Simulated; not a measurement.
# W8Ge16, PBEsol: a self-consistent calculation at fixed positions

Program: an electronic-structure code (development build), plane waves with its own PAW datasets. The cell is strained, with displaced atoms. It was generated, and needn't be a real material.

## Input

Lengths are in Å, energies in eV and positions fractional. Keys for the starting density, mixing and convergence are left out.

```yaml
crystal:
  lattice:
    - [3.3392, 6.492835, -0.025223]
    - [6.501523, 0.088439, -0.145162]
    - [0.150788, -3.287927, -8.975043]
  atoms:
    - { symbol: W, position: [0.998704, 0.997365, 0.996433] }
    - { symbol: W, position: [0.496837, 0.006093, 0.492957] }
    - { symbol: W, position: [0.009835, 0.488692, 0.991751] }
    - { symbol: W, position: [0.49869, 0.495774, 0.504289] }
    - { symbol: W, position: [0.501113, 0.25742, 0.003486] }
    - { symbol: W, position: [0.005263, 0.265827, 0.505046] }
    - { symbol: W, position: [0.49662, 0.757569, 0.000809] }
    - { symbol: W, position: [0.997195, 0.750787, 0.503403] }
    - { symbol: Ge, position: [0.3441, 0.078713, 0.168618] }
    - { symbol: Ge, position: [0.837773, 0.08338, 0.662643] }
    - { symbol: Ge, position: [0.330036, 0.584018, 0.172225] }
    - { symbol: Ge, position: [0.828974, 0.59273, 0.672809] }
    - { symbol: Ge, position: [0.83645, 0.328072, 0.170116] }
    - { symbol: Ge, position: [0.339198, 0.331658, 0.660024] }
    - { symbol: Ge, position: [0.831981, 0.831, 0.171987] }
    - { symbol: Ge, position: [0.328508, 0.832847, 0.670476] }
    - { symbol: Ge, position: [0.676875, 0.168058, 0.338422] }
    - { symbol: Ge, position: [0.161842, 0.168011, 0.832581] }
    - { symbol: Ge, position: [0.664351, 0.671602, 0.340371] }
    - { symbol: Ge, position: [0.159722, 0.670754, 0.840832] }
    - { symbol: Ge, position: [0.172972, 0.415923, 0.335825] }
    - { symbol: Ge, position: [0.670342, 0.409508, 0.827946] }
    - { symbol: Ge, position: [0.167115, 0.908353, 0.335972] }
    - { symbol: Ge, position: [0.657057, 0.922293, 0.831029] }
kpoints:
  mp_grid: { grid: [3, 3, 2], shift: [0.5, 0.0, 0.0] }
magnetization:
  spin_polarized: false
scf:
  occupations: { method: cold, width: 0.0699 }
  lower_state_search: "off"
hamiltonian:
  pseudopotentials: { kind: paw }
  xc: pbesol
basis:
  ecutwfc: 420
```

## Result

- Free energy: -150105.3890 eV per cell, -6254.3912 eV per atom (its zero depends on the PAW datasets)
- Energy extrapolated to zero smearing: -150105.3863 eV per cell
- Valence electrons: 336
- k-points at the start of the run: 10
- Spin: not polarised

Electrons near each atom are the smooth valence density's integral over a sphere (radii in Å: W 1.40, Ge 1.40). The spheres may overlap, only waves up to 11 Å⁻¹ are summed, and the values aren't ionic charges.

| Atom | Electrons |
|---|---|
| W 1 | 12.47 |
| W 2 | 12.49 |
| W 3 | 12.45 |
| W 4 | 12.51 |
| W 5 | 12.44 |
| W 6 | 12.46 |
| W 7 | 12.42 |
| W 8 | 12.51 |
| Ge 9 | 13.22 |
| Ge 10 | 13.27 |
| Ge 11 | 13.21 |
| Ge 12 | 13.24 |
| Ge 13 | 13.15 |
| Ge 14 | 13.29 |
| Ge 15 | 13.17 |
| Ge 16 | 13.17 |
| Ge 17 | 13.24 |
| Ge 18 | 13.27 |
| Ge 19 | 13.26 |
| Ge 20 | 13.29 |
| Ge 21 | 13.25 |
| Ge 22 | 13.22 |
| Ge 23 | 13.20 |
| Ge 24 | 13.20 |

Long-wave Fourier components of the smooth valence density, as its integral over the cell times exp(-iG·r), in electrons:

| h k l | d, Å | Re | Im |
|---|---|---|---|
| 0 0 1 | 8.944 | -2.54 | 1.12 |
| 1 0 -1 | 6.094 | 1.64 | -3.35 |
| 1 0 0 | 6.035 | 0.03 | -0.79 |
| 1 1 0 | 5.820 | -0.09 | 2.32 |
| 0 1 0 | 5.624 | 0.41 | -0.64 |
| 0 1 1 | 5.265 | 2.04 | -0.07 |
| 1 1 -1 | 5.196 | -1.33 | -1.34 |
| 1 1 1 | 4.612 | 2.44 | -1.10 |
| 0 0 2 | 4.472 | -9.93 | 2.59 |
| 1 0 -2 | 4.411 | -0.16 | -4.74 |
| 0 1 -1 | 4.378 | 0.56 | 0.82 |
| 1 0 1 | 4.344 | 0.03 | 0.92 |
| 0 1 2 | 3.906 | -2.83 | -2.01 |
| 1 1 -2 | 3.792 | -1.99 | 3.38 |

This state isn't known to be the ground state.
